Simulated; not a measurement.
# Cr4O6, PBE: a self-consistent calculation at fixed positions

Program: an electronic-structure code (development build), plane waves with its own PAW datasets. The cell is strained, with displaced atoms. It was generated, and needn't be a real material.

## Input

Lengths are in Å, energies in eV and positions fractional. Keys for the starting density, mixing and convergence are left out.

```yaml
crystal:
  lattice:
    - [5.46946175, 0.03889321, 0.00483111]
    - [3.16900979, 4.41217199, 0.0610052]
    - [3.15244844, 1.67666478, 4.09666597]
  atoms:
    - { symbol: Cr, position: [0.12027967, 0.10415816, 0.08291162] }
    - { symbol: Cr, position: [0.41356736, 0.42315718, 0.3856049] }
    - { symbol: Cr, position: [0.89039212, 0.91149919, 0.89881906] }
    - { symbol: Cr, position: [0.61322796, 0.58757672, 0.5955252] }
    - { symbol: O, position: [0.69908501, 0.8080299, 0.24203518] }
    - { symbol: O, position: [0.23314662, 0.69077089, 0.81966463] }
    - { symbol: O, position: [0.82278664, 0.23851785, 0.70819252] }
    - { symbol: O, position: [0.28957575, 0.21732005, 0.75413858] }
    - { symbol: O, position: [0.73542829, 0.3235807, 0.1638618] }
    - { symbol: O, position: [0.18694336, 0.73402907, 0.32414891] }
kpoints:
  mp_grid: { grid: [4, 5, 5], shift: [0.5, 0.0, 0.5] }
magnetization:
  spin_polarized: false
scf:
  occupations: { method: fermi_dirac }
  lower_state_search: "off"
hamiltonian:
  pseudopotentials: { kind: paw }
  xc: pbe
total_charge: -1
basis:
  ecutwfc: 420
```

## Result

- Free energy: -16873.3164 eV per cell, -1687.3316 eV per atom (its zero depends on the PAW datasets)
- Energy extrapolated to zero smearing: -16873.2078 eV per cell
- Valence electrons: 93
- k-points at the start of the run: 50
- Spin: not polarised

Electrons near each atom are the smooth valence density's integral over a sphere (radii in Å: Cr 1.40, O 0.95). The spheres may overlap, only waves up to 11 Å⁻¹ are summed, and the values aren't ionic charges.

| Atom | Electrons |
|---|---|
| Cr 1 | 18.27 |
| Cr 2 | 19.53 |
| Cr 3 | 19.80 |
| Cr 4 | 18.09 |
| O 5 | 6.61 |
| O 6 | 6.31 |
| O 7 | 6.92 |
| O 8 | 6.75 |
| O 9 | 6.43 |
| O 10 | 6.73 |

Long-wave Fourier components of the smooth valence density, as its integral over the cell times exp(-iG·r), in electrons:

| h k l | d, Å | Re | Im |
|---|---|---|---|
| 1 1 1 | 4.642 | -1.20 | -0.06 |
| 1 0 0 | 4.129 | 0.16 | 0.72 |
| 0 0 1 | 4.072 | 2.60 | 0.63 |
| 0 1 0 | 4.048 | -2.46 | -0.28 |
| 0 1 1 | 3.666 | 25.0 | -0.56 |
| 1 1 0 | 3.641 | 21.7 | -0.04 |
| 1 0 1 | 3.614 | 19.7 | 3.00 |
| 2 1 1 | 2.714 | -35.3 | 4.93 |
| 1 1 2 | 2.692 | -33.9 | -0.58 |
| 1 2 1 | 2.689 | -33.3 | 2.88 |
| 1 0 -1 | 2.489 | 24.1 | -4.00 |
| 1 -1 0 | 2.470 | 25.4 | -0.01 |
| 0 1 -1 | 2.438 | 23.0 | -4.37 |
| 1 2 2 | 2.338 | -1.69 | -0.37 |

This state isn't known to be the ground state.
